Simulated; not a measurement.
# Pr4Sn2S10, PBE: a self-consistent calculation at fixed positions

Program: an electronic-structure code (development build), plane waves with its own PAW datasets. The cell is a known structure type with other elements put in, then strained and with its atoms displaced. It was generated, and needn't be a real material.

## Input

Lengths are in Å, energies in eV and positions fractional. Keys for the starting density, mixing and convergence are left out.

```yaml
crystal:
  lattice:
    - [7.581579, -0.100981, -0.268917]
    - [-0.145752, 11.228432, 0.146269]
    - [-0.135882, 0.051206, 3.967924]
  atoms:
    - { symbol: Pr, position: [0.432223, 0.166013, 0.512432] }
    - { symbol: Pr, position: [0.568202, 0.830079, 0.506699] }
    - { symbol: Pr, position: [0.932225, 0.32847, 0.489538] }
    - { symbol: Pr, position: [0.057327, 0.667122, 0.511565] }
    - { symbol: Sn, position: [0.996731, 0.002814, 0.012576] }
    - { symbol: Sn, position: [0.505389, 0.500772, 0.001188] }
    - { symbol: S, position: [0.814122, 0.075905, 0.491286] }
    - { symbol: S, position: [0.175008, 0.919145, 0.496871] }
    - { symbol: S, position: [0.312987, 0.421975, 0.496738] }
    - { symbol: S, position: [0.691634, 0.580293, 0.496853] }
    - { symbol: S, position: [0.156232, 0.205515, 0.995442] }
    - { symbol: S, position: [0.840563, 0.800934, 0.996761] }
    - { symbol: S, position: [0.656515, 0.300601, 0.002596] }
    - { symbol: S, position: [0.343766, 0.701941, 0.003844] }
    - { symbol: S, position: [0.504734, 0.003156, 0.008728] }
    - { symbol: S, position: [0.9977, 0.497915, 0.006772] }
kpoints:
  mp_grid: { grid: [3, 2, 5], shift: [0.0, 0.5, 0.0] }
magnetization:
  spin_polarized: false
scf:
  occupations: { method: fermi_dirac }
  lower_state_search: "off"
hamiltonian:
  pseudopotentials: { kind: paw }
  xc: pbe
basis:
  ecutwfc: 420
```

## Result

- Free energy: -48827.7890 eV per cell, -3051.7368 eV per atom (its zero depends on the PAW datasets)
- Energy extrapolated to zero smearing: -48826.8858 eV per cell
- Valence electrons: 140
- k-points at the start of the run: 15
- Spin: not polarised

Electrons near each atom are the smooth valence density's integral over a sphere (radii in Å: Pr 1.40, Sn 1.40, S 1.32). The spheres may overlap, only waves up to 11 Å⁻¹ are summed, and the values aren't ionic charges.

| Atom | Electrons |
|---|---|
| Pr 1 | 10.39 |
| Pr 2 | 10.38 |
| Pr 3 | 10.40 |
| Pr 4 | 10.39 |
| Sn 5 | 12.30 |
| Sn 6 | 12.25 |
| S 7 | 5.36 |
| S 8 | 5.35 |
| S 9 | 5.32 |
| S 10 | 5.36 |
| S 11 | 5.39 |
| S 12 | 5.41 |
| S 13 | 5.40 |
| S 14 | 5.36 |
| S 15 | 5.41 |
| S 16 | 5.42 |

Long-wave Fourier components of the smooth valence density, as its integral over the cell times exp(-iG·r), in electrons:

| h k l | d, Å | Re | Im |
|---|---|---|---|
| 0 1 0 | 11.223 | 0.09 | -0.18 |
| 1 0 0 | 7.566 | 0.75 | 1.87 |
| 1 -1 0 | 6.348 | 6.36 | 0.05 |
| 1 1 0 | 6.202 | 4.89 | -0.21 |
| 0 2 0 | 5.612 | 7.12 | -0.57 |
| 1 -2 0 | 4.562 | 6.70 | 0.46 |
| 1 2 0 | 4.454 | -6.74 | 0.60 |
| 0 0 1 | 3.960 | -3.24 | -0.64 |
| 2 0 0 | 3.783 | 31.0 | 0.11 |
| 0 1 1 | 3.763 | -0.88 | -0.74 |
| 0 3 0 | 3.741 | 0.21 | -0.40 |
| 0 1 -1 | 3.706 | 0.43 | -0.09 |
| 1 0 -1 | 3.612 | -1.24 | 1.33 |
| 2 -1 0 | 3.612 | -10.3 | 0.18 |

This state isn't known to be the ground state.
